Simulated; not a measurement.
# Mn2DySi2, PBE: a self-consistent calculation at fixed positions

Program: an electronic-structure code (development build), plane waves with its own PAW datasets. The cell matches entry 1541355 of the Crystallography Open Database, at 0.980 times its volume per atom.

## Input

Lengths are in Å, energies in eV and positions fractional. Keys for the starting density, mixing and convergence are left out.

```yaml
crystal:
  lattice:
    - [0.0, 3.890246, 0.0]
    - [3.890246, 0.0, 0.0]
    - [1.945123, 1.945123, -5.185671]
  atoms:
    - { symbol: Mn, position: [0.75, 0.25, 0.5] }
    - { symbol: Mn, position: [0.25, 0.75, 0.5] }
    - { symbol: Dy, position: [0.0, 0.0, 0.0] }
    - { symbol: Si, position: [0.375, 0.375, 0.25] }
    - { symbol: Si, position: [0.625, 0.625, 0.75] }
kpoints:
  mp_grid: { grid: [5, 5, 4], shift: [0.5, 0.5, 0.5] }
magnetization:
  spin_polarized: false
scf:
  occupations: { method: fermi_dirac }
  lower_state_search: "off"
hamiltonian:
  pseudopotentials: { kind: paw }
  xc: pbe
basis:
  ecutwfc: 420
```

## Result

- Free energy: -19673.4882 eV per cell, -3934.6976 eV per atom (its zero depends on the PAW datasets)
- Energy extrapolated to zero smearing: -19673.0152 eV per cell
- Valence electrons: 58
- k-points at the start of the run: 30
- Spin: not polarised

Electrons near each atom are the smooth valence density's integral over a sphere (radii in Å: Mn 1.40, Dy 1.40, Si 1.40). The spheres may overlap, only waves up to 11 Å⁻¹ are summed, and the values aren't ionic charges.

| Atom | Electrons |
|---|---|
| Mn 1 | 14.91 |
| Mn 2 | 14.91 |
| Dy 3 | 17.93 |
| Si 4 | 3.83 |
| Si 5 | 3.83 |

Long-wave Fourier components of the smooth valence density, as its integral over the cell times exp(-iG·r), in electrons:

| h k l | d, Å | Re | Im |
|---|---|---|---|
| 0 0 1 | 5.186 | -9.63 | 0.00 |
| 0 1 0 | 3.642 | 11.9 | 0.00 |
| 0 1 1 | 3.642 | 11.9 | 0.00 |
| 1 0 0 | 3.642 | 11.9 | 0.00 |
| 1 0 1 | 3.642 | 11.9 | 0.00 |
| 1 1 1 | 2.751 | -6.16 | 0.00 |
| 1 -1 0 | 2.751 | -6.16 | 0.00 |
| 0 0 2 | 2.593 | 28.6 | 0.00 |
| 0 1 2 | 2.584 | 12.2 | 0.00 |
| 0 1 -1 | 2.584 | 12.2 | 0.00 |
| 1 0 2 | 2.584 | 12.2 | 0.00 |
| 1 0 -1 | 2.584 | 12.2 | 0.00 |
| 1 1 0 | 2.430 | 28.4 | 0.00 |
| 1 1 2 | 2.430 | 28.4 | 0.00 |

This state isn't known to be the ground state.
